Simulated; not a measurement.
# NdNi, PBE: a self-consistent calculation at fixed positions

Program: an electronic-structure code (development build), plane waves with its own PAW datasets. The cell is a known structure type with other elements put in, then strained and with its atoms displaced. It was generated, and needn't be a real material.

## Input

Lengths are in Å, energies in eV and positions fractional. Keys for the starting density, mixing and convergence are left out.

```yaml
crystal:
  lattice:
    - [3.534426, -0.059967, 0.001491]
    - [-0.059967, 3.545682, 0.002316]
    - [0.001491, 0.002316, 3.631875]
  atoms:
    - { symbol: Nd, position: [0.53054, 0.450765, 0.500846] }
    - { symbol: Ni, position: [0.064473, 0.055665, 0.017388] }
kpoints:
  mp_grid: { grid: [5, 5, 5], shift: [0.0, 0.5, 0.0] }
magnetization:
  spin_polarized: false
scf:
  occupations: { method: fermi_dirac }
  lower_state_search: "off"
hamiltonian:
  pseudopotentials: { kind: paw }
  xc: pbe
basis:
  ecutwfc: 420
```

## Result

- Free energy: -13169.4862 eV per cell, -6584.7431 eV per atom (its zero depends on the PAW datasets)
- Energy extrapolated to zero smearing: -13169.1945 eV per cell
- Valence electrons: 32
- k-points at the start of the run: 63
- Spin: not polarised

Electrons near each atom are the smooth valence density's integral over a sphere (radii in Å: Nd 1.40, Ni 1.38). The spheres may overlap, only waves up to 11 Å⁻¹ are summed, and the values aren't ionic charges.

| Atom | Electrons |
|---|---|
| Nd 1 | 11.57 |
| Ni 2 | 17.40 |

Long-wave Fourier components of the smooth valence density, as the integral over the cell of the density times exp(-iG·r), in electrons:

| h k l | d, Å | Re | Im |
|---|---|---|---|
| 0 0 1 | 3.632 | 6.66 | -1.58 |
| 0 1 0 | 3.544 | 6.27 | -7.47 |
| 1 0 0 | 3.533 | 5.77 | -4.30 |
| 1 -1 0 | 2.546 | 16.9 | -3.16 |
| 0 1 1 | 2.538 | 16.0 | -3.97 |
| 0 1 -1 | 2.535 | 16.9 | -1.38 |
| 1 0 1 | 2.534 | 15.8 | -7.11 |
| 1 0 -1 | 2.531 | 16.8 | -4.56 |
| 1 1 0 | 2.461 | 13.7 | -7.78 |
| 1 -1 -1 | 2.085 | 7.61 | 2.29 |
| 1 -1 1 | 2.084 | 7.50 | -0.03 |
| 1 1 1 | 2.039 | 3.48 | -8.43 |
| 1 1 -1 | 2.036 | 5.08 | -6.78 |
| 0 0 2 | 1.816 | 11.7 | -2.11 |

This state isn't known to be the ground state. Spin polarisation was switched off, and a magnetic state may lie much lower.
